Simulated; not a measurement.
# Ag3Bi3Se6, a composed functional: a self-consistent calculation at fixed positions

Program: an electronic-structure code (development build), plane waves with its own PAW datasets. The cell is a slab in vacuum. It was generated, and needn't be a real material.

## Input

Lengths are in Å, energies in eV and positions fractional. Keys for the starting density, mixing and convergence are left out.

```yaml
crystal:
  lattice:
    - [19.701959, 0.0, 0.0]
    - [-0.404441, 4.09889, 0.0]
    - [0.0, 0.0, 19.64654388]
  atoms:
    - { symbol: Ag, position: [0.015467, 0.703252, 0.51125567] }
    - { symbol: Bi, position: [0.507757, 0.979163, 0.43264607] }
    - { symbol: Ag, position: [0.353463, 0.323591, 0.52214699] }
    - { symbol: Ag, position: [0.67415, 0.004437, 0.51900336] }
    - { symbol: Bi, position: [0.846841, 0.658072, 0.43479368] }
    - { symbol: Bi, position: [0.16843, 0.232173, 0.43620578] }
    - { symbol: Se, position: [0.77442, 0.654942, 0.54872776] }
    - { symbol: Se, position: [0.262238, 0.915098, 0.47412189] }
    - { symbol: Se, position: [0.105175, 0.323295, 0.55986148] }
    - { symbol: Se, position: [0.928728, 0.17822, 0.47187913] }
    - { symbol: Se, position: [0.612406, 0.44523, 0.47071018] }
    - { symbol: Se, position: [0.442606, 0.888081, 0.56735393] }
kpoints:
  mp_grid: { grid: [1, 5, 1], shift: [0.0, 0.0, 0.0] }
magnetization:
  spin_polarized: false
scf:
  occupations: { method: fermi_dirac, width: 0.1164 }
  lower_state_search: "off"
hamiltonian:
  pseudopotentials: { kind: paw }
  xc:
    exchange: { pbe: { weight: 1.0, kappa: 1.264, mu: 0.1054 } }
    correlation: { pbe: { weight: 1.0, beta: 0.067 } }
efield:
  axis: 3
  dipole_correction: true
basis:
  ecutwfc: 420
```

## Result

- Free energy: -91530.9481 eV per cell, -7627.5790 eV per atom (its zero depends on the PAW datasets)
- Energy extrapolated to zero smearing: -91530.8444 eV per cell
- Valence electrons: 198
- k-points at the start of the run: 3
- Spin: not polarised

Electrons near each atom are the smooth valence density's integral over a sphere (radii in Å: Ag 1.40, Bi 1.40, Se 1.40). The spheres may overlap, only waves up to 11 Å⁻¹ are summed, and the values aren't ionic charges.

| Atom | Electrons |
|---|---|
| Ag 1 | 17.89 |
| Bi 2 | 12.62 |
| Ag 3 | 17.89 |
| Ag 4 | 18.00 |
| Bi 5 | 12.78 |
| Bi 6 | 12.76 |
| Se 7 | 14.84 |
| Se 8 | 15.02 |
| Se 9 | 14.78 |
| Se 10 | 14.98 |
| Se 11 | 14.94 |
| Se 12 | 14.71 |

Long-wave Fourier components of the smooth valence density, as its integral over the cell times exp(-iG·r), in electrons:

| h k l | d, Å | Re | Im |
|---|---|---|---|
| 0 0 1 | 19.646 | -188 | -2.46 |
| 1 0 0 | 19.607 | 0.75 | 1.56 |
| 1 0 1 | 13.878 | 0.78 | -4.14 |
| 1 0 -1 | 13.878 | -3.18 | 0.35 |
| 0 0 2 | 9.823 | 159 | 3.50 |
| 2 0 0 | 9.803 | 1.74 | -1.96 |
| 1 0 2 | 8.783 | -0.92 | 6.81 |
| 1 0 -2 | 8.783 | 5.65 | -1.25 |
| 2 0 1 | 8.772 | -1.76 | 2.50 |
| 2 0 -1 | 8.772 | -0.17 | 1.58 |
| 2 0 2 | 6.939 | 0.38 | -2.80 |
| 2 0 -2 | 6.939 | -2.48 | -1.66 |
| 0 0 3 | 6.549 | -119 | -2.51 |
| 3 0 0 | 6.536 | 7.08 | -6.64 |

This state isn't known to be the ground state.
